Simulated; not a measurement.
# PdTl2Cl6, r2SCAN: a self-consistent calculation at fixed positions

Program: an electronic-structure code (development build), plane waves with its own PAW datasets. The cell is a known structure type with other elements put in, then strained and with its atoms displaced. It was generated, and needn't be a real material.

## Input

Lengths are in Å, energies in eV and positions fractional. Keys for the starting density, mixing and convergence are left out.

```yaml
crystal:
  lattice:
    - [0.020429, 5.006039, 5.000072]
    - [5.018889, 0.038295, 4.982206]
    - [5.011159, 4.980442, 0.046026]
  atoms:
    - { symbol: Pd, position: [0.981977, 0.015998, 0.95217] }
    - { symbol: Tl, position: [0.262171, 0.243942, 0.223313] }
    - { symbol: Tl, position: [0.737086, 0.767878, 0.761216] }
    - { symbol: Cl, position: [0.759544, 0.231163, 0.225811] }
    - { symbol: Cl, position: [0.218763, 0.784162, 0.25127] }
    - { symbol: Cl, position: [0.232606, 0.763842, 0.773613] }
    - { symbol: Cl, position: [0.74591, 0.271048, 0.763769] }
    - { symbol: Cl, position: [0.215018, 0.264708, 0.727973] }
    - { symbol: Cl, position: [0.799643, 0.761707, 0.20155] }
kpoints:
  mp_grid: { grid: [3, 3, 3], shift: [0.0, 0.0, 0.0] }
magnetization:
  spin_polarized: false
scf:
  occupations: { method: fermi_dirac }
  lower_state_search: "off"
hamiltonian:
  pseudopotentials: { kind: paw }
  xc: r2scan
basis:
  ecutwfc: 500
```

## Result

- Free energy: -36411.0521 eV per cell, -4045.6725 eV per atom (its zero depends on the PAW datasets)
- Energy extrapolated to zero smearing: -36411.0496 eV per cell
- Valence electrons: 86
- k-points at the start of the run: 14
- Spin: not polarised

Electrons near each atom are the smooth valence density's integral over a sphere (radii in Å: Pd 1.40, Tl 1.40, Cl 1.28). The spheres may overlap, only waves up to 11 Å⁻¹ are summed, and the values aren't ionic charges.

| Atom | Electrons |
|---|---|
| Pd 1 | 17.64 |
| Tl 2 | 11.09 |
| Tl 3 | 11.08 |
| Cl 4 | 6.14 |
| Cl 5 | 6.11 |
| Cl 6 | 6.28 |
| Cl 7 | 6.31 |
| Cl 8 | 6.17 |
| Cl 9 | 6.27 |

Long-wave Fourier components of the smooth valence density, as its integral over the cell times exp(-iG·r), in electrons:

| h k l | d, Å | Re | Im |
|---|---|---|---|
| 1 1 1 | 5.793 | 17.4 | 4.74 |
| 1 0 0 | 5.762 | 18.9 | 1.67 |
| 0 1 0 | 5.734 | 18.7 | -1.67 |
| 0 0 1 | 5.722 | 20.5 | 4.79 |
| 0 1 1 | 5.005 | 5.95 | 1.69 |
| 1 0 1 | 4.974 | 4.42 | 6.51 |
| 1 1 0 | 4.968 | 6.33 | 2.01 |
| 2 1 1 | 3.538 | 20.0 | 5.78 |
| 1 2 1 | 3.536 | 19.7 | -0.56 |
| 1 1 2 | 3.532 | 17.5 | 11.9 |
| 1 -1 0 | 3.523 | 19.9 | 1.22 |
| 1 0 -1 | 3.516 | 20.5 | 0.13 |
| 0 1 -1 | 3.493 | 19.4 | -2.67 |
| 1 2 2 | 3.025 | 12.4 | 5.54 |

This state isn't known to be the ground state.
